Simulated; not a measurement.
# Mg3Tl4, PBE: a self-consistent calculation at fixed positions

Program: an electronic-structure code (development build), plane waves with its own PAW datasets. The system is an isolated atom, molecule or cluster in a periodic box.

## Input

Lengths are in Å, energies in eV and positions fractional. Keys for the starting density, mixing and convergence are left out.

```yaml
crystal:
  lattice:
    - [15.490005, 0.0, 0.0]
    - [0.0, 13.740187, 0.0]
    - [0.0, 0.0, 14.420977]
  atoms:
    - { symbol: Mg, position: [0.314614085, 0.541647, 0.529767007] }
    - { symbol: Mg, position: [0.42142439, 0.375691049, 0.645427567] }
    - { symbol: Tl, position: [0.536065636, 0.645319693, 0.337936451] }
    - { symbol: Tl, position: [0.685385915, 0.419004084, 0.489670982] }
    - { symbol: Mg, position: [0.51069061, 0.499036689, 0.492493557] }
    - { symbol: Tl, position: [0.454174716, 0.585958393, 0.662063549] }
    - { symbol: Tl, position: [0.374229064, 0.354680307, 0.455157259] }
kpoints:
  mp_grid: { grid: [1, 1, 1], shift: [0.0, 0.0, 0.0] }
magnetization:
  spin_polarized: false
scf:
  occupations: { method: gaussian, width: 0.1423 }
  lower_state_search: "off"
hamiltonian:
  pseudopotentials: { kind: paw }
  xc: pbe
basis:
  ecutwfc: 420
```

## Result

- Free energy: -51541.0859 eV per cell, -7363.0123 eV per atom (its zero depends on the PAW datasets)
- Energy extrapolated to zero smearing: -51540.9823 eV per cell
- Valence electrons: 82
- k-points at the start of the run: 1
- Spin: not polarised

Electrons near each atom are the smooth valence density's integral over a sphere (radii in Å: Mg 1.40, Tl 1.40). The spheres may overlap, only waves up to 11 Å⁻¹ are summed, and the values aren't ionic charges.

| Atom | Electrons |
|---|---|
| Mg 1 | 8.78 |
| Mg 2 | 8.80 |
| Tl 3 | 11.15 |
| Tl 4 | 11.16 |
| Mg 5 | 8.94 |
| Tl 6 | 11.26 |
| Tl 7 | 11.26 |

Long-wave Fourier components of the smooth valence density, as its integral over the cell times exp(-iG·r), in electrons:

| h k l | d, Å | Re | Im |
|---|---|---|---|
| 1 0 0 | 15.490 | -60.6 | -11.2 |
| 0 0 1 | 14.421 | -63.2 | 4.84 |
| 0 1 0 | 13.740 | -63.1 | -4.11 |
| 1 0 1 | 10.555 | 52.9 | 4.26 |
| 1 0 -1 | 10.555 | 35.2 | 12.3 |
| 1 1 0 | 10.279 | 43.2 | 6.59 |
| 1 -1 0 | 10.279 | 48.8 | 9.22 |
| 0 1 1 | 9.948 | 54.3 | 2.14 |
| 0 1 -1 | 9.948 | 45.3 | 15.1 |
| 1 1 1 | 8.370 | -45.2 | -0.81 |
| 1 1 -1 | 8.370 | -20.9 | -17.1 |
| 1 -1 1 | 8.370 | -37.4 | 0.59 |
| 1 -1 -1 | 8.370 | -33.4 | -4.95 |
| 2 0 0 | 7.745 | 20.1 | 17.7 |

This state isn't known to be the ground state.
